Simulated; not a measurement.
# SiCs2F6, PBE: a self-consistent calculation at fixed positions

Program: an electronic-structure code (development build), plane waves with its own PAW datasets. The cell is strained, with displaced atoms. It was generated, and needn't be a real material.

## Input

Lengths are in Å, energies in eV and positions fractional. Keys for the starting density, mixing and convergence are left out.

```yaml
crystal:
  lattice:
    - [-0.037437, 4.457367, 4.451642]
    - [4.293851, 0.056602, 4.357603]
    - [4.426977, 4.496455, -0.076524]
  atoms:
    - { symbol: Si, position: [0.00314, 0.982615, 0.989022] }
    - { symbol: Cs, position: [0.245292, 0.252136, 0.260724] }
    - { symbol: Cs, position: [0.759671, 0.739134, 0.744608] }
    - { symbol: F, position: [0.805242, 0.209116, 0.209616] }
    - { symbol: F, position: [0.211657, 0.789451, 0.214218] }
    - { symbol: F, position: [0.197853, 0.793734, 0.789729] }
    - { symbol: F, position: [0.791179, 0.207795, 0.796564] }
    - { symbol: F, position: [0.215678, 0.210621, 0.793432] }
    - { symbol: F, position: [0.797338, 0.79203, 0.208534] }
kpoints:
  mp_grid: { grid: [4, 4, 4], shift: [0.5, 0.5, 0.5] }
magnetization:
  spin_polarized: false
scf:
  occupations: { method: fermi_dirac }
  lower_state_search: "off"
hamiltonian:
  pseudopotentials: { kind: paw }
  xc: pbe
basis:
  ecutwfc: 420
```

## Result

- Free energy: -16837.8335 eV per cell, -1870.8704 eV per atom (its zero depends on the PAW datasets)
- Energy extrapolated to zero smearing: -16837.8335 eV per cell
- Valence electrons: 64
- k-points at the start of the run: 32
- Spin: not polarised

Electrons near each atom are the smooth valence density's integral over a sphere (radii in Å: Si 1.40, Cs 1.40, F 0.96). The spheres may overlap, only waves up to 11 Å⁻¹ are summed, and the values aren't ionic charges.

| Atom | Electrons |
|---|---|
| Si 1 | 5.18 |
| Cs 2 | 6.70 |
| Cs 3 | 6.70 |
| F 4 | 6.68 |
| F 5 | 6.68 |
| F 6 | 6.76 |
| F 7 | 6.72 |
| F 8 | 6.68 |
| F 9 | 6.73 |

Long-wave Fourier components of the smooth valence density, as its integral over the cell times exp(-iG·r), in electrons:

| h k l | d, Å | Re | Im |
|---|---|---|---|
| 0 0 1 | 5.204 | 11.6 | -0.04 |
| 1 0 0 | 5.142 | 13.6 | -0.26 |
| 1 1 1 | 5.084 | 11.4 | -0.18 |
| 0 1 0 | 4.997 | 11.6 | 0.08 |
| 1 0 1 | 4.448 | 5.55 | 0.20 |
| 1 1 0 | 4.440 | 5.61 | 0.34 |
| 0 1 1 | 4.376 | 5.75 | -0.23 |
| 1 0 -1 | 3.179 | -0.25 | 0.67 |
| 1 1 2 | 3.154 | -1.32 | 0.19 |
| 2 1 1 | 3.150 | -1.05 | 1.07 |
| 0 1 -1 | 3.135 | -0.83 | -0.20 |
| 1 -1 0 | 3.086 | -0.58 | -0.56 |
| 1 2 1 | 3.058 | -1.58 | 0.96 |
| 1 1 -1 | 2.706 | -0.47 | 0.39 |

This state isn't known to be the ground state.
